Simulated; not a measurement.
# VO2Li, a composed functional: a self-consistent calculation at fixed positions

Program: an electronic-structure code (development build), plane waves with its own PAW datasets. The cell is strained, with displaced atoms. It was generated, and needn't be a real material.

## Input

Lengths are in Å, energies in eV and positions fractional. Keys for the starting density, mixing and convergence are left out.

```yaml
crystal:
  lattice:
    - [2.884607, 0.099283, 0.022637]
    - [-1.356322, 2.431376, -0.062633]
    - [-1.374354, 0.674523, 4.883488]
  atoms:
    - { symbol: V, position: [0.497495, 0.517119, 0.500569], spin: 2.0 }
    - { symbol: O, position: [0.245103, 0.753599, 0.734029] }
    - { symbol: O, position: [0.765336, 0.243336, 0.272299] }
    - { symbol: Li, position: [0.002251, 0.02109, 0.00257] }
kpoints:
  mp_grid: { grid: [7, 7, 4], shift: [0, 0, 0] }
magnetization:
  spin_polarized: true
scf:
  occupations: { method: cold, width: 0.0248 }
hamiltonian:
  pseudopotentials: { kind: paw }
  xc: { preset: r2scan0, exx: 0.104 }
basis:
  ecutwfc: 500
```

## Result

- Free energy: -4263.2580 eV per cell, -1065.8145 eV per atom (its zero depends on the PAW datasets)
- Energy extrapolated to zero smearing: -4263.2580 eV per cell
- Valence electrons: 28
- k-points at the start of the run: 99
- Spin: collinear
- Total spin moment of the cell: about 2.0 μB

Electrons near each atom are the smooth valence density's integral over a sphere (radii in Å: V 1.40, O 0.95, Li 1.40). The spheres may overlap, only waves up to 11 Å⁻¹ are summed, and the values aren't ionic charges. The spin moments are the program's own, from other spheres that don't overlap.

| Atom | Electrons | Spin moment, μB |
|---|---|---|
| V 1 | 13.03 | 1.46 |
| O 2 | 5.82 | 0.03 |
| O 3 | 5.83 | 0.03 |
| Li 4 | 3.38 | 0.00 |

Long-wave Fourier components of the smooth valence density, as its integral over the cell times exp(-iG·r), in electrons:

| h k l | d, Å | Re | Im |
|---|---|---|---|
| 0 0 1 | 4.908 | -9.56 | 0.03 |
| 1 0 0 | 2.527 | -4.99 | -0.15 |
| 0 1 0 | 2.458 | -5.07 | 0.53 |
| 0 0 2 | 2.454 | 1.27 | 0.20 |
| 1 0 -1 | 2.429 | 0.96 | 0.24 |
| 1 -1 -1 | 2.371 | -4.96 | -0.65 |
| 1 -1 0 | 2.321 | 0.98 | 1.34 |
| 0 1 1 | 2.316 | 0.96 | -0.92 |
| 1 0 1 | 2.100 | 14.0 | -0.31 |
| 0 1 -1 | 2.095 | 14.0 | -0.61 |
| 1 -1 -2 | 1.988 | 13.1 | 0.94 |
| 1 0 -2 | 1.941 | -3.07 | -0.10 |
| 1 -1 1 | 1.902 | -2.76 | -0.59 |
| 0 1 2 | 1.856 | -2.69 | 0.34 |

This state isn't known to be the ground state. A hybrid can settle in a wrong state on a partly filled d or f shell, so these values are doubtful.
